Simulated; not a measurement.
# S2Pd2Tl2, PBE: a self-consistent calculation at fixed positions

Program: an electronic-structure code (development build), plane waves with its own PAW datasets. The cell is a known structure type with other elements put in, then strained and with its atoms displaced. It was generated, and needn't be a real material.

## Input

Lengths are in Å, energies in eV and positions fractional. Keys for the starting density, mixing and convergence are left out.

```yaml
crystal:
  lattice:
    - [2.154093, 3.540089, -0.084591]
    - [2.185834, -3.559439, 0.037838]
    - [0.092008, 0.146878, -8.44015]
  atoms:
    - { symbol: S, position: [0.769223, 0.218707, 0.74083] }
    - { symbol: S, position: [0.222366, 0.813284, 0.244521] }
    - { symbol: Pd, position: [0.049444, 0.98629, 0.009237] }
    - { symbol: Pd, position: [0.982247, 0.026637, 0.51848] }
    - { symbol: Tl, position: [0.458278, 0.541191, 0.746485] }
    - { symbol: Tl, position: [0.550401, 0.480713, 0.259065] }
kpoints:
  mp_grid: { grid: [5, 5, 2], shift: [0.5, 0.0, 0.5] }
magnetization:
  spin_polarized: false
scf:
  occupations: { method: fermi_dirac }
  lower_state_search: "off"
hamiltonian:
  pseudopotentials: { kind: paw }
  xc: pbe
basis:
  ecutwfc: 420
```

## Result

- Free energy: -38634.6125 eV per cell, -6439.1021 eV per atom (its zero depends on the PAW datasets)
- Energy extrapolated to zero smearing: -38634.5609 eV per cell
- Valence electrons: 74
- k-points at the start of the run: 25
- Spin: not polarised

Electrons near each atom are the smooth valence density's integral over a sphere (radii in Å: S 1.32, Pd 1.40, Tl 1.40). The spheres may overlap, only waves up to 11 Å⁻¹ are summed, and the values aren't ionic charges.

| Atom | Electrons |
|---|---|
| S 1 | 5.60 |
| S 2 | 5.55 |
| Pd 3 | 17.14 |
| Pd 4 | 17.22 |
| Tl 5 | 11.55 |
| Tl 6 | 11.50 |

Long-wave Fourier components of the smooth valence density, as its integral over the cell times exp(-iG·r), in electrons:

| h k l | d, Å | Re | Im |
|---|---|---|---|
| 0 0 1 | 8.435 | -0.97 | 0.99 |
| 0 0 2 | 4.217 | 2.18 | -5.07 |
| 0 1 0 | 3.718 | 12.3 | -0.17 |
| 1 0 0 | 3.686 | 11.1 | -2.14 |
| 1 -1 0 | 3.548 | 33.0 | -1.61 |
| 1 0 1 | 3.424 | -2.04 | -5.26 |
| 0 1 1 | 3.402 | 4.14 | 3.82 |
| 0 1 -1 | 3.401 | -2.50 | 3.20 |
| 1 0 -1 | 3.333 | 2.17 | -6.10 |
| 1 -1 1 | 3.312 | -11.1 | -8.20 |
| 1 -1 -1 | 3.231 | 9.08 | -8.26 |
| 1 0 2 | 2.827 | 32.6 | -6.83 |
| 0 0 3 | 2.812 | 2.20 | 1.80 |
| 0 1 2 | 2.789 | 32.2 | -5.98 |

This state isn't known to be the ground state.
